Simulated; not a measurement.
# SiP4, r2SCAN: a self-consistent calculation at fixed positions

Program: an electronic-structure code (development build), plane waves with its own PAW datasets. The cell is a known structure type with other elements put in, at an estimated volume. It was generated, and needn't be a real material.

## Input

Lengths are in Å, energies in eV and positions fractional. Keys for the starting density, mixing and convergence are left out.

```yaml
crystal:
  lattice:
    - [-3.076931, 3.076931, 3.076931]
    - [3.076931, -3.076931, 3.076931]
    - [3.076931, 3.076931, -3.076931]
  atoms:
    - { symbol: Si, position: [0.0, 0.0, 0.0] }
    - { symbol: P, position: [0.344, 0.344, 0.344] }
    - { symbol: P, position: [0.656, 0.0, 0.0] }
    - { symbol: P, position: [0.0, 0.0, 0.656] }
    - { symbol: P, position: [0.0, 0.656, 0.0] }
kpoints:
  mp_grid: { grid: [4, 4, 4], shift: [0.0, 0.0, 0.0] }
magnetization:
  spin_polarized: false
scf:
  occupations: { method: methfessel_paxton, width: 0.0232 }
  lower_state_search: "off"
hamiltonian:
  pseudopotentials: { kind: paw }
  xc: r2scan
basis:
  ecutwfc: 500
```

## Result

- Free energy: -3663.1425 eV per cell, -732.6285 eV per atom (its zero depends on the PAW datasets)
- Energy extrapolated to zero smearing: -3663.1422 eV per cell
- Valence electrons: 24
- k-points at the start of the run: 8
- Spin: not polarised

Electrons near each atom are the smooth valence density's integral over a sphere (radii in Å: Si 1.40, P 1.39). The spheres may overlap, only waves up to 11 Å⁻¹ are summed, and the values aren't ionic charges.

| Atom | Electrons |
|---|---|
| Si 1 | 6.12 |
| P 2 | 4.49 |
| P 3 | 4.49 |
| P 4 | 4.49 |
| P 5 | 4.49 |

Long-wave Fourier components of the smooth valence density, as its integral over the cell times exp(-iG·r), in electrons:

| h k l | d, Å | Re | Im |
|---|---|---|---|
| 0 0 1 | 4.351 | 4.97 | 0.00 |
| 0 1 0 | 4.351 | 4.97 | 0.00 |
| 0 1 -1 | 4.351 | 4.97 | 0.00 |
| 1 0 0 | 4.351 | 4.97 | 0.00 |
| 1 0 -1 | 4.351 | 4.97 | 0.00 |
| 1 -1 0 | 4.351 | 4.97 | 0.00 |
| 1 1 -1 | 3.077 | -2.55 | 0.00 |
| 1 -1 1 | 3.077 | -2.55 | 0.00 |
| 1 -1 -1 | 3.077 | -2.55 | 0.00 |
| 0 1 1 | 2.512 | 0.18 | 2.69 |
| 0 1 -2 | 2.512 | 0.18 | 2.69 |
| 0 2 -1 | 2.512 | 0.18 | -2.69 |
| 1 0 1 | 2.512 | 0.18 | 2.69 |
| 1 0 -2 | 2.512 | 0.18 | 2.69 |

This state isn't known to be the ground state.
